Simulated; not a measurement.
# Sb4Ti4, a composed functional: a self-consistent calculation at fixed positions

Program: an electronic-structure code (development build), plane waves with its own PAW datasets. The cell is a known structure type with other elements put in, then strained and with its atoms displaced. It was generated, and needn't be a real material.

## Input

Lengths are in Å, energies in eV and positions fractional. Keys for the starting density, mixing and convergence are left out.

```yaml
crystal:
  lattice:
    - [1.72912, 3.13967, 0.229133]
    - [-1.913097, 3.24589, 0.157303]
    - [0.242059, 0.751846, 13.264154]
  atoms:
    - { symbol: Sb, position: [0.995742, 0.012817, 0.010498] }
    - { symbol: Sb, position: [0.018203, 0.978686, 0.489435] }
    - { symbol: Sb, position: [0.254305, 0.341232, 0.747489] }
    - { symbol: Sb, position: [0.638702, 0.68225, 0.235778] }
    - { symbol: Ti, position: [0.352839, 0.280861, 0.126421] }
    - { symbol: Ti, position: [0.686095, 0.658347, 0.64358] }
    - { symbol: Ti, position: [0.373558, 0.318911, 0.37999] }
    - { symbol: Ti, position: [0.630848, 0.674053, 0.868961] }
kpoints:
  mp_grid: { grid: [6, 6, 2], shift: [0.0, 0.5, 0.0] }
magnetization:
  spin_polarized: false
scf:
  occupations: { method: fermi_dirac }
  lower_state_search: "off"
hamiltonian:
  pseudopotentials: { kind: paw }
  xc:
    exchange: { pbe: { weight: 1.0, kappa: 0.703, mu: 0.101 } }
    correlation: { pbe: { weight: 1.0, beta: 0.0449 } }
basis:
  ecutwfc: 420
```

## Result

- Free energy: -35414.3726 eV per cell, -4426.7966 eV per atom (its zero depends on the PAW datasets)
- Energy extrapolated to zero smearing: -35414.2585 eV per cell
- Valence electrons: 108
- k-points at the start of the run: 36
- Spin: not polarised

Electrons near each atom are the smooth valence density's integral over a sphere (radii in Å: Sb 1.40, Ti 1.40). The spheres may overlap, only waves up to 11 Å⁻¹ are summed, and the values aren't ionic charges.

| Atom | Electrons |
|---|---|
| Sb 1 | 13.53 |
| Sb 2 | 13.48 |
| Sb 3 | 13.74 |
| Sb 4 | 13.54 |
| Ti 5 | 11.47 |
| Ti 6 | 11.21 |
| Ti 7 | 11.14 |
| Ti 8 | 11.12 |

Long-wave Fourier components of the smooth valence density, as its integral over the cell times exp(-iG·r), in electrons:

| h k l | d, Å | Re | Im |
|---|---|---|---|
| 0 0 1 | 13.185 | 1.43 | -0.47 |
| 0 0 2 | 6.593 | -2.86 | -2.54 |
| 0 0 3 | 4.395 | -2.19 | -8.88 |
| 0 0 4 | 3.296 | 6.83 | 7.69 |
| 0 1 0 | 3.241 | -2.72 | -0.14 |
| 1 1 0 | 3.172 | -7.78 | -4.14 |
| 1 1 1 | 3.171 | 4.59 | -8.41 |
| 0 1 1 | 3.163 | -2.53 | -5.77 |
| 0 1 -1 | 3.131 | 5.10 | 4.35 |
| 1 0 0 | 3.074 | -5.68 | -1.91 |
| 1 0 1 | 3.058 | -2.80 | 6.38 |
| 1 1 -1 | 3.004 | -6.27 | 0.95 |
| 1 1 2 | 3.001 | 28.2 | 9.72 |
| 0 1 2 | 2.934 | 26.4 | -2.61 |

This state isn't known to be the ground state.
